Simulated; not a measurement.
# MnClSe3Co3, PBE: a self-consistent calculation at fixed positions

Program: an electronic-structure code (development build), plane waves with its own PAW datasets. The cell is a crystal's, with a point defect. It was generated, and needn't be a real material.

## Input

Lengths are in Å, energies in eV and positions fractional. Keys for the starting density, mixing and convergence are left out.

```yaml
crystal:
  lattice:
    - [3.643179, 1.888987, 3.335377]
    - [-3.70377, 2.107334, 3.265873]
    - [0.158799, -4.106843, 3.368365]
  atoms:
    - { symbol: Mn, position: [0.260339, 0.252632, 0.254689] }
    - { symbol: Cl, position: [0.579685, 0.579879, 0.565258] }
    - { symbol: Se, position: [0.981219, 0.456572, 0.970904] }
    - { symbol: Se, position: [0.962363, 0.979369, 0.46935] }
    - { symbol: Se, position: [0.466872, 0.979574, 0.975229] }
    - { symbol: Co, position: [0.774676, 0.186682, 0.764835] }
    - { symbol: Co, position: [0.772824, 0.763397, 0.201666] }
    - { symbol: Co, position: [0.214441, 0.783771, 0.762066] }
kpoints:
  mp_grid: { grid: [4, 4, 4], shift: [0.0, 0.5, 0.5] }
magnetization:
  spin_polarized: false
scf:
  occupations: { method: fermi_dirac, width: 0.0365 }
  lower_state_search: "off"
hamiltonian:
  pseudopotentials: { kind: paw }
  xc: pbe
basis:
  ecutwfc: 420
```

## Result

- Free energy: -36762.2186 eV per cell, -4595.2773 eV per atom (its zero depends on the PAW datasets)
- Energy extrapolated to zero smearing: -36762.1965 eV per cell
- Valence electrons: 121
- k-points at the start of the run: 32
- Spin: not polarised

Electrons near each atom are the smooth valence density's integral over a sphere (radii in Å: Mn 1.40, Cl 1.28, Se 1.40, Co 1.39). The spheres may overlap, only waves up to 11 Å⁻¹ are summed, and the values aren't ionic charges.

| Atom | Electrons |
|---|---|
| Mn 1 | 14.44 |
| Cl 2 | 6.28 |
| Se 3 | 15.26 |
| Se 4 | 15.51 |
| Se 5 | 15.49 |
| Co 6 | 17.18 |
| Co 7 | 16.88 |
| Co 8 | 16.83 |

Long-wave Fourier components of the smooth valence density, as its integral over the cell times exp(-iG·r), in electrons:

| h k l | d, Å | Re | Im |
|---|---|---|---|
| 0 1 0 | 5.354 | 19.6 | 5.46 |
| 0 0 1 | 5.250 | 15.5 | 6.98 |
| 1 0 0 | 5.229 | 15.9 | 6.89 |
| 1 0 1 | 3.999 | -6.00 | -0.90 |
| 0 1 1 | 3.857 | -6.41 | 2.12 |
| 1 1 0 | 3.818 | -6.94 | -0.70 |
| 1 -1 0 | 3.668 | -6.58 | 2.25 |
| 0 1 -1 | 3.649 | -7.43 | -4.06 |
| 1 0 -1 | 3.467 | -8.00 | -1.66 |
| 1 1 1 | 3.322 | -31.5 | 36.5 |
| 1 -1 1 | 3.098 | -36.7 | -49.8 |
| 1 -1 -1 | 2.923 | -30.2 | 47.7 |
| 1 1 -1 | 2.897 | -35.5 | -48.9 |
| 0 2 0 | 2.677 | -10.8 | 6.35 |

This state isn't known to be the ground state.
